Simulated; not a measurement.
# Li2Ti2O4, r2SCAN with spin-orbit coupling: a self-consistent calculation at fixed positions

Program: an electronic-structure code (development build), plane waves with its own PAW datasets. The cell is a known structure type with other elements put in, at an estimated volume. It was generated, and needn't be a real material.

## Input

Lengths are in Å, energies in eV and positions fractional. Keys for the starting density, mixing and convergence are left out.

```yaml
crystal:
  lattice:
    - [1.472576, 2.550575, 0.0]
    - [-1.472576, 2.550575, 0.0]
    - [0.0, -3.400766, 9.800858]
  atoms:
    - { symbol: Li, position: [0.0, 0.0, 0.0] }
    - { symbol: Li, position: [0.0, 0.0, 0.5] }
    - { symbol: Ti, position: [0.5, 0.5, 0.25], spin: 1, spin_axis: [0.0, -0.32781, 0.94474] }
    - { symbol: Ti, position: [0.5, 0.5, 0.75], spin: -1, spin_axis: [0.0, -0.32781, 0.94474] }
    - { symbol: O, position: [0.2397, 0.2397, 0.35955] }
    - { symbol: O, position: [0.2397, 0.2397, 0.85955] }
    - { symbol: O, position: [0.7603, 0.7603, 0.14045] }
    - { symbol: O, position: [0.7603, 0.7603, 0.64045] }
kpoints:
  mp_grid: { grid: [7, 7, 2], shift: [0.5, 0.5, 0.5] }
magnetization:
  noncollinear: true
  spin_orbit: true
scf:
  occupations: { method: gaussian, width: 0.0273 }
hamiltonian:
  pseudopotentials: { kind: paw_fr }
  xc: r2scan
basis:
  ecutwfc: 500
```

## Result

- Free energy: -7703.7604 eV per cell, -962.9700 eV per atom (its zero depends on the PAW datasets)
- Energy extrapolated to zero smearing: -7703.7603 eV per cell
- Valence electrons: 54
- k-points at the start of the run: 28
- Spin: spinor wavefunctions
- Total spin moment of the cell: about (0.0, 0.0, 0.0) μB

Electrons near each atom are the smooth valence density's integral over a sphere (radii in Å: Li 1.40, Ti 1.40, O 0.95). The spheres may overlap, only waves up to 11 Å⁻¹ are summed, and the values aren't ionic charges. The spin moments are the program's own, under a smooth weight round each atom that overlaps its neighbours', so an atom can show some of a neighbour's spin and they needn't add up to the total.

| Atom | Electrons | Spin moment (x, y, z), μB |
|---|---|---|
| Li 1 | 3.11 | 0.00, 0.00, 0.00 |
| Li 2 | 3.11 | 0.00, 0.00, 0.00 |
| Ti 3 | 11.88 | 0.00, -0.24, 0.71 |
| Ti 4 | 11.88 | 0.00, 0.24, -0.71 |
| O 5 | 5.82 | 0.00, -0.05, 0.14 |
| O 6 | 5.82 | 0.00, 0.05, -0.14 |
| O 7 | 5.82 | 0.00, -0.05, 0.14 |
| O 8 | 5.82 | 0.00, 0.05, -0.14 |

Long-wave Fourier components of the smooth valence density, as the integral over the cell of the density times exp(-iG·r), in electrons:

| h k l | d, Å | Re | Im |
|---|---|---|---|
| 0 0 2 | 4.900 | -18.7 | 0.00 |
| 0 1 0 | 2.513 | -8.09 | 0.00 |
| 1 0 0 | 2.513 | -8.09 | 0.00 |
| 1 1 -2 | 2.513 | -8.09 | 0.00 |
| 0 0 4 | 2.450 | 1.17 | 0.00 |
| 0 1 -2 | 2.410 | 0.17 | 0.00 |
| 1 0 -2 | 2.410 | 0.17 | 0.00 |
| 1 1 0 | 2.410 | 0.17 | 0.00 |
| 0 1 2 | 2.095 | 26.0 | 0.00 |
| 1 0 2 | 2.095 | 26.0 | 0.00 |
| 1 1 -4 | 2.095 | 26.0 | 0.00 |
| 0 1 -4 | 1.927 | -2.60 | 0.00 |
| 1 0 -4 | 1.927 | -2.60 | 0.00 |
| 1 1 2 | 1.927 | -2.60 | 0.00 |

This state isn't known to be the ground state.
